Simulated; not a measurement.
# Be3Se3Al2As2, r2SCAN: a self-consistent calculation at fixed positions

Program: an electronic-structure code (development build), plane waves with its own PAW datasets. The cell is a stack of two films. It was generated, and needn't be a real material.

## Input

Lengths are in Å, energies in eV and positions fractional. Keys for the starting density, mixing and convergence are left out.

```yaml
crystal:
  lattice:
    - [3.847508, -0.006323, 0.124226]
    - [1.918278, 3.252347, 0.095101]
    - [0.515248, 0.157991, 15.226986]
  atoms:
    - { symbol: Be, position: [0.625508, 0.299088, 0.068414] }
    - { symbol: Be, position: [0.950886, 0.627228, 0.229653] }
    - { symbol: Be, position: [0.289048, 0.982396, 0.393984] }
    - { symbol: Se, position: [0.950651, 0.648926, 0.106944] }
    - { symbol: Se, position: [0.279916, 0.98112, 0.268968] }
    - { symbol: Se, position: [0.623766, 0.302391, 0.436452] }
    - { symbol: Al, position: [0.488998, 0.57851, 0.615647] }
    - { symbol: Al, position: [0.826532, 0.893112, 0.846328] }
    - { symbol: As, position: [0.854389, 0.908382, 0.672388] }
    - { symbol: As, position: [0.187048, 0.219307, 0.907073] }
kpoints:
  mp_grid: { grid: [5, 6, 2], shift: [0.5, 0.5, 0.5] }
magnetization:
  spin_polarized: false
scf:
  occupations: { method: fermi_dirac }
  lower_state_search: "off"
hamiltonian:
  pseudopotentials: { kind: paw }
  xc: r2scan
basis:
  ecutwfc: 500
```

## Result

- Free energy: -27528.2610 eV per cell, -2752.8261 eV per atom (its zero depends on the PAW datasets)
- Energy extrapolated to zero smearing: -27528.2606 eV per cell
- Valence electrons: 90
- k-points at the start of the run: 30
- Spin: not polarised

Electrons near each atom are the smooth valence density's integral over a sphere (radii in Å: Be 1.31, Se 1.40, Al 1.40, As 1.40). The spheres may overlap, only waves up to 11 Å⁻¹ are summed, and the values aren't ionic charges.

| Atom | Electrons |
|---|---|
| Be 1 | 1.67 |
| Be 2 | 2.61 |
| Be 3 | 2.45 |
| Se 4 | 15.46 |
| Se 5 | 15.46 |
| Se 6 | 15.19 |
| Al 7 | 2.22 |
| Al 8 | 2.25 |
| As 9 | 14.45 |
| As 10 | 14.36 |

Long-wave Fourier components of the smooth valence density, as its integral over the cell times exp(-iG·r), in electrons:

| h k l | d, Å | Re | Im |
|---|---|---|---|
| 0 0 1 | 15.200 | 1.31 | -9.99 |
| 0 0 2 | 7.600 | -3.77 | 0.93 |
| 0 0 3 | 5.067 | 4.10 | -0.38 |
| 0 0 4 | 3.800 | -14.8 | 19.7 |
| 1 0 0 | 3.314 | 11.2 | -0.67 |
| 1 1 0 | 3.302 | -7.69 | 5.50 |
| 1 1 1 | 3.273 | -36.4 | -7.59 |
| 1 0 1 | 3.270 | 8.89 | -8.36 |
| 0 1 0 | 3.255 | 11.9 | -4.26 |
| 1 0 -1 | 3.208 | 25.4 | -20.2 |
| 0 1 1 | 3.196 | -2.39 | 8.69 |
| 1 1 -1 | 3.183 | -12.8 | -5.86 |
| 0 1 -1 | 3.169 | -9.02 | 1.71 |
| 1 1 2 | 3.106 | 22.2 | 13.7 |

This state isn't known to be the ground state.
